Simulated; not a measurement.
# GdBi2O4I, revPBE: a self-consistent calculation at fixed positions

Program: an electronic-structure code (development build), plane waves with its own PAW datasets. The cell matches entry 1526543 of the Crystallography Open Database, at 0.998 times its volume per atom.

## Input

Lengths are in Å, energies in eV and positions fractional. Keys for the starting density, mixing and convergence are left out.

```yaml
crystal:
  lattice:
    - [3.92355, 0.0, 0.0]
    - [0.0, 3.92355, 0.0]
    - [0.0, 0.0, 9.572754]
  atoms:
    - { symbol: Gd, position: [0.0, 0.0, 0.0] }
    - { symbol: Bi, position: [0.5, 0.5, 0.7396] }
    - { symbol: Bi, position: [0.5, 0.5, 0.2604] }
    - { symbol: O, position: [0.5, 0.0, 0.856] }
    - { symbol: O, position: [0.0, 0.5, 0.856] }
    - { symbol: O, position: [0.5, 0.0, 0.144] }
    - { symbol: O, position: [0.0, 0.5, 0.144] }
    - { symbol: I, position: [0.0, 0.0, 0.5] }
kpoints:
  mp_grid: { grid: [5, 5, 2], shift: [0.5, 0.5, 0.0] }
magnetization:
  spin_polarized: false
scf:
  occupations: { method: methfessel_paxton, width: 0.0441 }
  lower_state_search: "off"
hamiltonian:
  pseudopotentials: { kind: paw }
  xc: revpbe
basis:
  ecutwfc: 420
```

## Result

- Free energy: -43946.2893 eV per cell, -5493.2862 eV per atom (its zero depends on the PAW datasets)
- Energy extrapolated to zero smearing: -43946.2900 eV per cell
- Valence electrons: 89
- k-points at the start of the run: 12
- Spin: not polarised

Electrons near each atom are the smooth valence density's integral over a sphere (radii in Å: Gd 1.40, Bi 1.40, O 0.95, I 1.40). The spheres may overlap, only waves up to 11 Å⁻¹ are summed, and the values aren't ionic charges.

| Atom | Electrons |
|---|---|
| Gd 1 | 15.88 |
| Bi 2 | 12.70 |
| Bi 3 | 12.70 |
| O 4 | 5.68 |
| O 5 | 5.68 |
| O 6 | 5.68 |
| O 7 | 5.68 |
| I 8 | 15.14 |

Long-wave Fourier components of the smooth valence density, as its integral over the cell times exp(-iG·r), in electrons:

| h k l | d, Å | Re | Im |
|---|---|---|---|
| 0 0 1 | 9.573 | 13.5 | 0.00 |
| 0 0 2 | 4.786 | 0.43 | 0.00 |
| 0 1 0 | 3.924 | 5.41 | 0.00 |
| 1 0 0 | 3.924 | 5.41 | 0.00 |
| 0 1 1 | 3.630 | 1.76 | 0.00 |
| 0 1 -1 | 3.630 | 1.76 | 0.00 |
| 1 0 1 | 3.630 | 1.76 | 0.00 |
| 1 0 -1 | 3.630 | 1.76 | 0.00 |
| 0 0 3 | 3.191 | -13.4 | 0.00 |
| 0 1 2 | 3.034 | 36.6 | 0.00 |
| 0 1 -2 | 3.034 | 36.6 | 0.00 |
| 1 0 2 | 3.034 | 36.6 | 0.00 |
| 1 0 -2 | 3.034 | 36.6 | 0.00 |
| 1 1 0 | 2.774 | 16.4 | 0.00 |

A later search on this cell and these settings reached a state 2.9 meV per atom lower, so the state above isn't the ground state.
